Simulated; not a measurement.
# Ru2C2O6, PBE: a self-consistent calculation at fixed positions

Program: an electronic-structure code (development build), plane waves with its own PAW datasets. The cell is a known structure type with other elements put in, at an estimated volume. It was generated, and needn't be a real material.

## Input

Lengths are in Å, energies in eV and positions fractional. Keys for the starting density, mixing and convergence are left out.

```yaml
crystal:
  lattice:
    - [4.710357, 0.0, 0.0]
    - [-2.355179, 4.079289, 0.0]
    - [-2.355179, 1.35976, 5.016744]
  atoms:
    - { symbol: Ru, position: [0.0, 0.0, 0.0] }
    - { symbol: Ru, position: [0.5, 0.5, 0.5] }
    - { symbol: C, position: [0.25, 0.75, 0.75] }
    - { symbol: C, position: [0.75, 0.25, 0.25] }
    - { symbol: O, position: [0.9701, 0.4701, 0.75] }
    - { symbol: O, position: [0.5299, 0.75, 0.75] }
    - { symbol: O, position: [0.25, 0.0299, 0.75] }
    - { symbol: O, position: [0.0299, 0.5299, 0.25] }
    - { symbol: O, position: [0.4701, 0.25, 0.25] }
    - { symbol: O, position: [0.75, 0.9701, 0.25] }
kpoints:
  mp_grid: { grid: [5, 5, 4], shift: [0.0, 0.0, 0.5] }
magnetization:
  spin_polarized: false
scf:
  occupations: { method: fermi_dirac }
  lower_state_search: "off"
hamiltonian:
  pseudopotentials: { kind: paw }
  xc: pbe
basis:
  ecutwfc: 420
```

## Result

- Free energy: -15657.1542 eV per cell, -1565.7154 eV per atom (its zero depends on the PAW datasets)
- Energy extrapolated to zero smearing: -15657.1512 eV per cell
- Valence electrons: 76
- k-points at the start of the run: 30
- Spin: not polarised

Electrons near each atom are the smooth valence density's integral over a sphere (radii in Å: Ru 1.40, C 1.06, O 0.95). The spheres may overlap, only waves up to 11 Å⁻¹ are summed, and the values aren't ionic charges.

| Atom | Electrons |
|---|---|
| Ru 1 | 15.20 |
| Ru 2 | 15.20 |
| C 3 | 5.60 |
| C 4 | 5.60 |
| O 5 | 5.92 |
| O 6 | 5.92 |
| O 7 | 5.92 |
| O 8 | 5.92 |
| O 9 | 5.92 |
| O 10 | 5.92 |

Long-wave Fourier components of the smooth valence density, as its integral over the cell times exp(-iG·r), in electrons:

| h k l | d, Å | Re | Im |
|---|---|---|---|
| 0 1 1 | 3.586 | 11.2 | 0.00 |
| 1 0 -1 | 3.586 | 11.2 | 0.00 |
| 1 -1 0 | 3.586 | 11.2 | 0.00 |
| 1 -1 -2 | 2.766 | 26.7 | 0.00 |
| 0 1 -1 | 2.766 | 26.7 | 0.00 |
| 1 0 1 | 2.766 | 26.7 | 0.00 |
| 0 0 2 | 2.508 | -10.2 | 0.00 |
| 1 1 0 | 2.355 | 8.28 | 0.00 |
| 1 -2 -1 | 2.355 | 8.28 | 0.00 |
| 2 -1 -1 | 2.355 | 8.28 | 0.00 |
| 1 -2 -2 | 2.132 | -15.1 | 0.00 |
| 1 1 1 | 2.132 | 15.1 | 0.00 |
| 1 1 -1 | 2.132 | -15.1 | 0.00 |
| 1 -2 0 | 2.132 | 15.1 | 0.00 |

This state isn't known to be the ground state.
